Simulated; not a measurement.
# La2Be2Si2, a composed functional: a self-consistent calculation at fixed positions

Program: an electronic-structure code (development build), plane waves with its own PAW datasets. The cell is a known structure type with other elements put in, at an estimated volume. It was generated, and needn't be a real material.

## Input

Lengths are in Å, energies in eV and positions fractional. Keys for the starting density, mixing and convergence are left out.

```yaml
crystal:
  lattice:
    - [4.124199, 0.0, 0.0]
    - [-2.062099, 3.571665, 0.0]
    - [0.0, 0.0, 7.542699]
  atoms:
    - { symbol: La, position: [0.0, 0.0, 0.0096] }
    - { symbol: La, position: [0.0, 0.0, 0.5096] }
    - { symbol: Be, position: [0.3333, 0.6667, 0.25] }
    - { symbol: Be, position: [0.6666, 0.3333, 0.75] }
    - { symbol: Si, position: [0.3333, 0.6667, 0.7773] }
    - { symbol: Si, position: [0.6666, 0.3333, 0.2773] }
kpoints:
  mp_grid: { grid: [3, 3, 2], shift: [0, 0, 0] }
magnetization:
  spin_polarized: false
scf:
  occupations: { method: fermi_dirac, width: 0.0306 }
hamiltonian:
  pseudopotentials: { kind: paw }
  xc:
    exchange: pbe
    correlation: pbe
    exx: { coeff: 0.264, omega: 0.298 }
basis:
  ecutwfc: 420
```

## Result

The hybrid ran on the mesh above. Its free energy and density were then corrected to a 5×5×3 mesh, by adding the change that a PBE run showed between the two meshes.

- Free energy: -13970.5390 eV per cell, -2328.4232 eV per atom (its zero depends on the PAW datasets)
- Valence electrons: 34
- k-points at the start of the run: 8
- Spin: not polarised

Electrons near each atom are the smooth valence density's integral over a sphere (radii in Å: La 1.40, Be 1.31, Si 1.40). The spheres may overlap, only waves up to 11 Å⁻¹ are summed, and the values aren't ionic charges.

| Atom | Electrons |
|---|---|
| La 1 | 8.31 |
| La 2 | 8.31 |
| Be 3 | 1.91 |
| Be 4 | 1.91 |
| Si 5 | 3.49 |
| Si 6 | 3.49 |

Long-wave Fourier components of the smooth valence density, as its integral over the cell times exp(-iG·r), in electrons:

| h k l | d, Å | Re | Im |
|---|---|---|---|
| 0 0 2 | 3.771 | 5.85 | -0.10 |
| 0 1 0 | 3.572 | 7.83 | 0.00 |
| 1 0 0 | 3.572 | 7.83 | 0.00 |
| 1 -1 0 | 3.572 | 7.83 | 0.00 |
| 0 1 1 | 3.228 | -1.13 | 0.42 |
| 0 1 -1 | 3.228 | 1.13 | 0.42 |
| 1 0 1 | 3.228 | 1.13 | -0.42 |
| 1 0 -1 | 3.228 | -1.13 | -0.42 |
| 1 -1 1 | 3.228 | -1.13 | 0.42 |
| 1 -1 -1 | 3.228 | 1.13 | 0.42 |
| 0 1 2 | 2.593 | 6.81 | -0.94 |
| 0 1 -2 | 2.593 | 6.81 | 0.94 |
| 1 0 2 | 2.593 | 6.81 | -0.94 |
| 1 0 -2 | 2.593 | 6.81 | 0.94 |

This state isn't known to be the ground state.
